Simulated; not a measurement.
# Sm2B2Pd6, r2SCAN: a self-consistent calculation at fixed positions

Program: an electronic-structure code (development build), plane waves with its own PAW datasets. The cell matches entry 1511297 of the Crystallography Open Database, at 1.001 times its volume per atom.

## Input

Lengths are in Å, energies in eV and positions fractional. Keys for the starting density, mixing and convergence are left out.

```yaml
crystal:
  lattice:
    - [4.15722384, 0.0, 0.0]
    - [0.0, 8.31444768, 0.0]
    - [0.0, 0.0, 4.15722384]
  atoms:
    - { symbol: Sm, position: [0.0, 0.0, 0.0], spin: 5.0 }
    - { symbol: Sm, position: [0.0, 0.5, 0.0], spin: -5.0 }
    - { symbol: B, position: [0.5, 0.25, 0.5] }
    - { symbol: B, position: [0.5, 0.75, 0.5] }
    - { symbol: Pd, position: [0.0, 0.25, 0.5], spin: 1.0 }
    - { symbol: Pd, position: [0.0, 0.75, 0.5], spin: -1.0 }
    - { symbol: Pd, position: [0.5, 0.0, 0.5], spin: 1.0 }
    - { symbol: Pd, position: [0.5, 0.5, 0.5], spin: -1.0 }
    - { symbol: Pd, position: [0.5, 0.25, 0.0], spin: 1.0 }
    - { symbol: Pd, position: [0.5, 0.75, 0.0], spin: -1.0 }
kpoints:
  mp_grid: { grid: [4, 2, 4], shift: [0.0, 0.0, 0.0] }
magnetization:
  spin_polarized: true
scf:
  occupations: { method: fermi_dirac }
hamiltonian:
  pseudopotentials: { kind: paw }
  xc: r2scan
basis:
  ecutwfc: 500
```

## Result

- Free energy: -58748.2097 eV per cell, -5874.8210 eV per atom (its zero depends on the PAW datasets)
- Energy extrapolated to zero smearing: -58748.0326 eV per cell
- Valence electrons: 146
- k-points at the start of the run: 20 (the crystal's symmetry wasn't imposed)
- Spin: collinear
- Total spin moment of the cell: about 0.0 μB

Electrons near each atom are the smooth valence density's integral over a sphere (radii in Å: Sm 1.40, B 1.15, Pd 1.40). The spheres may overlap, only waves up to 11 Å⁻¹ are summed, and the values aren't ionic charges. The spin moments are the program's own, from other spheres that don't overlap.

| Atom | Electrons | Spin moment, μB |
|---|---|---|
| Sm 1 | 13.89 | 5.47 |
| Sm 2 | 13.89 | -5.47 |
| B 3 | 3.41 | 0.00 |
| B 4 | 3.41 | 0.00 |
| Pd 5 | 17.71 | 0.00 |
| Pd 6 | 17.71 | 0.00 |
| Pd 7 | 17.71 | 0.00 |
| Pd 8 | 17.71 | 0.00 |
| Pd 9 | 17.71 | 0.00 |
| Pd 10 | 17.71 | 0.00 |

Long-wave Fourier components of the smooth valence density, as its integral over the cell times exp(-iG·r), in electrons:

| h k l | d, Å | Re | Im |
|---|---|---|---|
| 0 0 1 | 4.157 | -9.91 | 0.00 |
| 0 2 0 | 4.157 | -9.91 | 0.00 |
| 1 0 0 | 4.157 | -9.92 | 0.00 |
| 0 2 1 | 2.940 | -3.29 | 0.00 |
| 0 2 -1 | 2.940 | -3.29 | 0.00 |
| 1 0 1 | 2.940 | -3.28 | 0.00 |
| 1 0 -1 | 2.940 | -3.28 | 0.00 |
| 1 2 0 | 2.940 | -3.29 | 0.00 |
| 1 -2 0 | 2.940 | -3.29 | 0.00 |
| 1 2 1 | 2.400 | 68.2 | 0.00 |
| 1 2 -1 | 2.400 | 68.3 | 0.00 |
| 1 -2 1 | 2.400 | 68.3 | 0.00 |
| 1 -2 -1 | 2.400 | 68.2 | 0.00 |
| 0 0 2 | 2.079 | 59.0 | 0.00 |

This state isn't known to be the ground state. An open f shell has many self-consistent states, and a run often ends in a higher one.
